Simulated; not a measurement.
# Sn2O4, a composed functional: a self-consistent calculation at fixed positions

Program: an electronic-structure code (development build), plane waves with its own PAW datasets. The cell matches entry 2104743 of the Crystallography Open Database, at 1.003 times its volume per atom.

## Input

Lengths are in Å, energies in eV and positions fractional. Keys for the starting density, mixing and convergence are left out.

```yaml
crystal:
  lattice:
    - [4.73989602, 0.0, 0.0]
    - [0.0, 4.73989602, 0.0]
    - [0.0, 0.0, 3.19014409]
  atoms:
    - { symbol: Sn, position: [0.0, 0.0, 0.0] }
    - { symbol: Sn, position: [0.5, 0.5, 0.5] }
    - { symbol: O, position: [0.3053, 0.3053, 0.0] }
    - { symbol: O, position: [0.1947, 0.8053, 0.5] }
    - { symbol: O, position: [0.6947, 0.6947, 0.0] }
    - { symbol: O, position: [0.8053, 0.1947, 0.5] }
kpoints:
  mp_grid: { grid: [2, 2, 3], shift: [0, 0, 0] }
magnetization:
  spin_polarized: false
scf:
  occupations: { method: fermi_dirac, width: 0.0123 }
hamiltonian:
  pseudopotentials: { kind: paw }
  xc:
    exchange: pbe
    correlation: pbe
    exx: { coeff: 0.257, omega: 0.124 }
basis:
  ecutwfc: 420
```

## Result

The hybrid ran on the mesh above. Its free energy and density were then corrected to a 4×4×6 mesh, by adding the change that a PBE run showed between the two meshes.

- Free energy: -14325.8842 eV per cell, -2387.6474 eV per atom (its zero depends on the PAW datasets)
- Valence electrons: 52
- k-points at the start of the run: 6
- Spin: not polarised

Electrons near each atom are the smooth valence density's integral over a sphere (radii in Å: Sn 1.40, O 0.95). The spheres may overlap, only waves up to 11 Å⁻¹ are summed, and the values aren't ionic charges.

| Atom | Electrons |
|---|---|
| Sn 1 | 12.69 |
| Sn 2 | 12.69 |
| O 3 | 5.82 |
| O 4 | 5.82 |
| O 5 | 5.82 |
| O 6 | 5.82 |

Long-wave Fourier components of the smooth valence density, as its integral over the cell times exp(-iG·r), in electrons:

| h k l | d, Å | Re | Im |
|---|---|---|---|
| 1 1 0 | 3.352 | 19.6 | 0.00 |
| 1 -1 0 | 3.352 | 19.6 | 0.00 |
| 0 1 1 | 2.647 | 8.77 | 0.00 |
| 0 1 -1 | 2.647 | 8.77 | 0.00 |
| 1 0 1 | 2.647 | 8.77 | 0.00 |
| 1 0 -1 | 2.647 | 8.77 | 0.00 |
| 0 2 0 | 2.370 | 1.63 | 0.00 |
| 2 0 0 | 2.370 | 1.63 | 0.00 |
| 1 1 1 | 2.311 | -13.0 | 0.00 |
| 1 1 -1 | 2.311 | -13.0 | 0.00 |
| 1 -1 1 | 2.311 | 13.0 | 0.00 |
| 1 -1 -1 | 2.311 | 13.0 | 0.00 |
| 1 2 0 | 2.120 | 7.97 | 0.00 |
| 1 -2 0 | 2.120 | -7.97 | 0.00 |

This state isn't known to be the ground state.
